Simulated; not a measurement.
# TbO4BrBi2Ba2Sb2Li2, a composed functional: a self-consistent calculation at fixed positions

Program: an electronic-structure code (development build), plane waves with its own PAW datasets. The cell is a stack of two films. It was generated, and needn't be a real material.

## Input

Lengths are in Å, energies in eV and positions fractional. Keys for the starting density, mixing and convergence are left out.

```yaml
crystal:
  lattice:
    - [4.410586, 0.055975, -0.098041]
    - [0.115874, 9.635939, -0.058391]
    - [-0.194457, -0.055947, 9.082483]
  atoms:
    - { symbol: Tb, position: [0.079745, 0.323458, 0.307436] }
    - { symbol: O, position: [0.090579, 0.171993, 0.105134] }
    - { symbol: O, position: [0.601048, 0.178641, 0.299907] }
    - { symbol: O, position: [0.064285, 0.492237, 0.096785] }
    - { symbol: O, position: [0.592967, 0.486433, 0.295269] }
    - { symbol: Br, position: [0.093633, 0.841049, 0.300223] }
    - { symbol: Bi, position: [0.589905, 0.054909, 0.096199] }
    - { symbol: Bi, position: [0.580058, 0.602404, 0.10237] }
    - { symbol: Ba, position: [0.897151, 0.613773, 0.715908] }
    - { symbol: Ba, position: [0.909789, 0.108255, 0.722096] }
    - { symbol: Sb, position: [0.387442, 0.856895, 0.54159] }
    - { symbol: Sb, position: [0.395525, 0.361124, 0.903285] }
    - { symbol: Li, position: [0.39935, 0.861957, 0.900962] }
    - { symbol: Li, position: [0.400668, 0.361287, 0.536433] }
kpoints:
  mp_grid: { grid: [4, 2, 2], shift: [0.0, 0.0, 0.0] }
magnetization:
  spin_polarized: false
scf:
  occupations: { method: fermi_dirac }
  lower_state_search: standard
hamiltonian:
  pseudopotentials: { kind: paw }
  xc: { exchange: r2scan, correlation: pbesol }
total_charge: 1
basis:
  ecutwfc: 500
```

## Result

- Free energy: -65277.7806 eV per cell, -4662.6986 eV per atom (its zero depends on the PAW datasets)
- Energy extrapolated to zero smearing: -65277.6413 eV per cell
- Valence electrons: 135
- k-points at the start of the run: 12
- Spin: not polarised

Electrons near each atom are the smooth valence density's integral over a sphere (radii in Å: Tb 1.40, O 0.95, Br 1.40, Bi 1.40, Ba 1.40, Sb 1.40, Li 1.40). The spheres may overlap, only waves up to 11 Å⁻¹ are summed, and the values aren't ionic charges.

| Atom | Electrons |
|---|---|
| Tb 1 | 16.57 |
| O 2 | 5.54 |
| O 3 | 5.56 |
| O 4 | 5.54 |
| O 5 | 5.59 |
| Br 6 | 6.10 |
| Bi 7 | 12.57 |
| Bi 8 | 12.66 |
| Ba 9 | 7.32 |
| Ba 10 | 7.32 |
| Sb 11 | 13.04 |
| Sb 12 | 12.92 |
| Li 13 | 2.47 |
| Li 14 | 2.44 |

Long-wave Fourier components of the smooth valence density, as its integral over the cell times exp(-iG·r), in electrons:

| h k l | d, Å | Re | Im |
|---|---|---|---|
| 0 1 0 | 9.633 | -8.98 | -17.8 |
| 0 0 1 | 9.075 | 14.2 | -26.2 |
| 0 1 -1 | 6.644 | 3.15 | -17.6 |
| 0 1 1 | 6.568 | -23.9 | -5.46 |
| 0 2 0 | 4.817 | 1.69 | 6.92 |
| 0 0 2 | 4.538 | -8.05 | -10.5 |
| 1 0 0 | 4.407 | -13.2 | -7.89 |
| 0 2 -1 | 4.275 | 15.9 | -20.8 |
| 0 2 1 | 4.235 | 13.3 | -20.2 |
| 0 1 -2 | 4.123 | -9.73 | 24.5 |
| 0 1 2 | 4.087 | 25.3 | 2.71 |
| 1 1 0 | 4.045 | -8.41 | -8.59 |
| 1 0 -1 | 4.033 | -11.2 | 8.18 |
| 1 -1 0 | 3.971 | 0.39 | 11.9 |

This state isn't known to be the ground state.
